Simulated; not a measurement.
# Ce2Si2Os2, PBE: a self-consistent calculation at fixed positions

Program: an electronic-structure code (development build), plane waves with its own PAW datasets. The cell is strained, with displaced atoms. It was generated, and needn't be a real material.

## Input

Lengths are in Å, energies in eV and positions fractional. Keys for the starting density, mixing and convergence are left out.

```yaml
crystal:
  lattice:
    - [4.251773, 0.00642, 0.005557]
    - [0.00642, 4.236167, -0.000767]
    - [0.009276, -0.00128, 7.115744]
  atoms:
    - { symbol: Ce, position: [0.310477, 0.21674, 0.686032] }
    - { symbol: Ce, position: [0.749285, 0.694607, 0.307517] }
    - { symbol: Si, position: [0.229881, 0.275263, 0.172327] }
    - { symbol: Si, position: [0.730372, 0.724462, 0.843841] }
    - { symbol: Os, position: [0.767546, 0.300526, 0.961927] }
    - { symbol: Os, position: [0.286066, 0.777199, 0.954117] }
kpoints:
  mp_grid: { grid: [4, 4, 3], shift: [0.5, 0.5, 0.0] }
magnetization:
  spin_polarized: false
scf:
  occupations: { method: fermi_dirac }
  lower_state_search: "off"
hamiltonian:
  pseudopotentials: { kind: paw }
  xc: pbe
basis:
  ecutwfc: 420
```

## Result

- Free energy: -37192.0318 eV per cell, -6198.6720 eV per atom (its zero depends on the PAW datasets)
- Energy extrapolated to zero smearing: -37191.8299 eV per cell
- Valence electrons: 64
- k-points at the start of the run: 24
- Spin: not polarised

Electrons near each atom are the smooth valence density's integral over a sphere (radii in Å: Ce 1.40, Si 1.40, Os 1.40). The spheres may overlap, only waves up to 11 Å⁻¹ are summed, and the values aren't ionic charges.

| Atom | Electrons |
|---|---|
| Ce 1 | 9.54 |
| Ce 2 | 9.35 |
| Si 3 | 3.50 |
| Si 4 | 5.22 |
| Os 5 | 15.36 |
| Os 6 | 15.30 |

Long-wave Fourier components of the smooth valence density, as its integral over the cell times exp(-iG·r), in electrons:

| h k l | d, Å | Re | Im |
|---|---|---|---|
| 0 0 1 | 7.116 | 23.8 | 7.23 |
| 1 0 0 | 4.252 | -4.14 | 0.73 |
| 0 1 0 | 4.236 | -3.41 | 0.13 |
| 1 0 1 | 3.654 | 8.07 | -2.31 |
| 1 0 -1 | 3.646 | -8.77 | 3.50 |
| 0 1 -1 | 3.640 | -8.90 | -2.14 |
| 0 1 1 | 3.639 | 5.67 | 3.59 |
| 0 0 2 | 3.558 | 7.88 | 10.6 |
| 1 1 0 | 3.006 | 5.82 | -8.60 |
| 1 -1 0 | 2.996 | -7.87 | -5.17 |
| 1 1 1 | 2.770 | 16.9 | -2.65 |
| 1 1 -1 | 2.767 | 16.5 | -10.5 |
| 1 -1 1 | 2.764 | -16.4 | -4.65 |
| 1 -1 -1 | 2.760 | -19.0 | 4.82 |

This state isn't known to be the ground state.
